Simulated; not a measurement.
# Re3Li8, PBE: a self-consistent calculation at fixed positions

Program: an electronic-structure code (development build), plane waves with its own PAW datasets. The cell is disordered. It was generated, and needn't be a real material.

## Input

Lengths are in Å, energies in eV and positions fractional. Keys for the starting density, mixing and convergence are left out.

```yaml
crystal:
  lattice:
    - [6.112968, -1.157367, -0.048806]
    - [0.318463, 5.083062, 0.355988]
    - [-0.299881, -0.822493, 5.095729]
  atoms:
    - { symbol: Re, position: [0.975512, 0.822284, 0.691523] }
    - { symbol: Li, position: [0.103544, 0.697543, 0.245731] }
    - { symbol: Li, position: [0.326641, 0.45829, 0.972426] }
    - { symbol: Li, position: [0.421089, 0.99672, 0.071447] }
    - { symbol: Li, position: [0.568961, 0.713145, 0.71783] }
    - { symbol: Li, position: [0.843304, 0.433195, 0.942441] }
    - { symbol: Li, position: [0.613746, 0.491075, 0.298009] }
    - { symbol: Re, position: [0.080621, 0.333765, 0.567162] }
    - { symbol: Re, position: [0.52922, 0.189451, 0.65149] }
    - { symbol: Li, position: [0.747431, 0.954207, 0.318378] }
    - { symbol: Li, position: [0.062867, 0.12376, 0.10486] }
kpoints:
  mp_grid: { grid: [3, 4, 4], shift: [0.0, 0.0, 0.5] }
magnetization:
  spin_polarized: false
scf:
  occupations: { method: fermi_dirac }
  lower_state_search: "off"
hamiltonian:
  pseudopotentials: { kind: paw }
  xc: pbe
basis:
  ecutwfc: 420
```

## Result

- Free energy: -34232.9196 eV per cell, -3112.0836 eV per atom (its zero depends on the PAW datasets)
- Energy extrapolated to zero smearing: -34232.7972 eV per cell
- Valence electrons: 69
- k-points at the start of the run: 24
- Spin: not polarised

Electrons near each atom are the smooth valence density's integral over a sphere (radii in Å: Re 1.40, Li 1.40). The spheres may overlap, only waves up to 11 Å⁻¹ are summed, and the values aren't ionic charges.

| Atom | Electrons |
|---|---|
| Re 1 | 13.40 |
| Li 2 | 3.00 |
| Li 3 | 3.05 |
| Li 4 | 2.85 |
| Li 5 | 3.16 |
| Li 6 | 3.15 |
| Li 7 | 2.83 |
| Re 8 | 13.38 |
| Re 9 | 13.33 |
| Li 10 | 3.06 |
| Li 11 | 3.07 |

Long-wave Fourier components of the smooth valence density, as its integral over the cell times exp(-iG·r), in electrons:

| h k l | d, Å | Re | Im |
|---|---|---|---|
| 1 0 0 | 6.167 | 9.40 | -0.46 |
| 0 0 1 | 5.142 | -15.8 | 20.4 |
| 0 1 0 | 5.041 | 1.81 | -8.81 |
| 1 -1 0 | 4.174 | 1.65 | -5.90 |
| 1 0 -1 | 4.044 | -4.03 | -3.13 |
| 1 0 1 | 3.860 | -6.09 | 2.17 |
| 0 1 -1 | 3.791 | -2.58 | 4.48 |
| 1 1 0 | 3.678 | -7.19 | 11.9 |
| 0 1 1 | 3.435 | 2.38 | 8.67 |
| 1 -1 1 | 3.322 | 7.24 | -0.58 |
| 1 -1 -1 | 3.165 | -7.27 | -2.73 |
| 1 1 -1 | 3.144 | 15.4 | -2.25 |
| 2 0 0 | 3.083 | 21.1 | -9.30 |
| 1 1 1 | 2.859 | -3.30 | -8.89 |

This state isn't known to be the ground state.
